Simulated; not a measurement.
# UB2Os3, PBE: a self-consistent calculation at fixed positions

Program: an electronic-structure code (development build), plane waves with its own PAW datasets. The cell matches entry 1510805 of the Crystallography Open Database, at 1.007 times its volume per atom.

## Input

Lengths are in Å, energies in eV and positions fractional. Keys for the starting density, mixing and convergence are left out.

```yaml
crystal:
  lattice:
    - [5.53599021, 0.0, 0.0]
    - [-2.7679951, 4.79430986, 0.0]
    - [0.0, 0.0, 2.98299961]
  atoms:
    - { symbol: U, position: [0.0, 0.0, 0.0] }
    - { symbol: B, position: [0.3333, 0.6667, 0.0] }
    - { symbol: B, position: [0.6666, 0.3333, 0.0] }
    - { symbol: Os, position: [0.5, 0.0, 0.5] }
    - { symbol: Os, position: [0.5, 0.5, 0.5] }
    - { symbol: Os, position: [0.0, 0.5, 0.5] }
kpoints:
  mp_grid: { grid: [4, 4, 6], shift: [0.0, 0.0, 0.5] }
magnetization:
  spin_polarized: true
scf:
  occupations: { method: fermi_dirac }
hamiltonian:
  pseudopotentials: { kind: paw }
  xc: pbe
basis:
  ecutwfc: 420
```

## Result

- Free energy: -48558.0211 eV per cell, -8093.0035 eV per atom (its zero depends on the PAW datasets)
- Energy extrapolated to zero smearing: -48557.9494 eV per cell
- Valence electrons: 68
- k-points at the start of the run: 21
- Spin: collinear
- Total spin moment of the cell: about 1.2 μB

Electrons near each atom are the smooth valence density's integral over a sphere (radii in Å: U 1.40, B 1.15, Os 1.40). The spheres may overlap, only waves up to 11 Å⁻¹ are summed, and the values aren't ionic charges. The spin moments are the program's own, from other spheres that don't overlap.

| Atom | Electrons | Spin moment, μB |
|---|---|---|
| U 1 | 11.02 | 1.24 |
| B 2 | 3.40 | 0.00 |
| B 3 | 3.40 | 0.00 |
| Os 4 | 15.28 | -0.06 |
| Os 5 | 15.28 | -0.06 |
| Os 6 | 15.28 | -0.06 |

Long-wave Fourier components of the smooth valence density, as the integral over the cell of the density times exp(-iG·r), in electrons:

| h k l | d, Å | Re | Im |
|---|---|---|---|
| 0 1 0 | 4.794 | -5.38 | 0.00 |
| 1 0 0 | 4.794 | -5.38 | 0.00 |
| 1 -1 0 | 4.794 | -5.38 | 0.00 |
| 0 0 1 | 2.983 | -19.0 | 0.00 |
| 1 1 0 | 2.768 | -1.34 | 0.00 |
| 1 -2 0 | 2.768 | -1.34 | 0.00 |
| 2 -1 0 | 2.768 | -1.34 | 0.00 |
| 0 1 1 | 2.533 | 10.2 | 0.00 |
| 0 1 -1 | 2.533 | 10.2 | 0.00 |
| 1 0 1 | 2.533 | 10.2 | 0.00 |
| 1 0 -1 | 2.533 | 10.2 | 0.00 |
| 1 -1 1 | 2.533 | 10.2 | 0.00 |
| 1 -1 -1 | 2.533 | 10.2 | 0.00 |
| 0 2 0 | 2.397 | 23.1 | 0.00 |

This state isn't known to be the ground state. An open f shell has many self-consistent states, and a run often ends in a higher one.
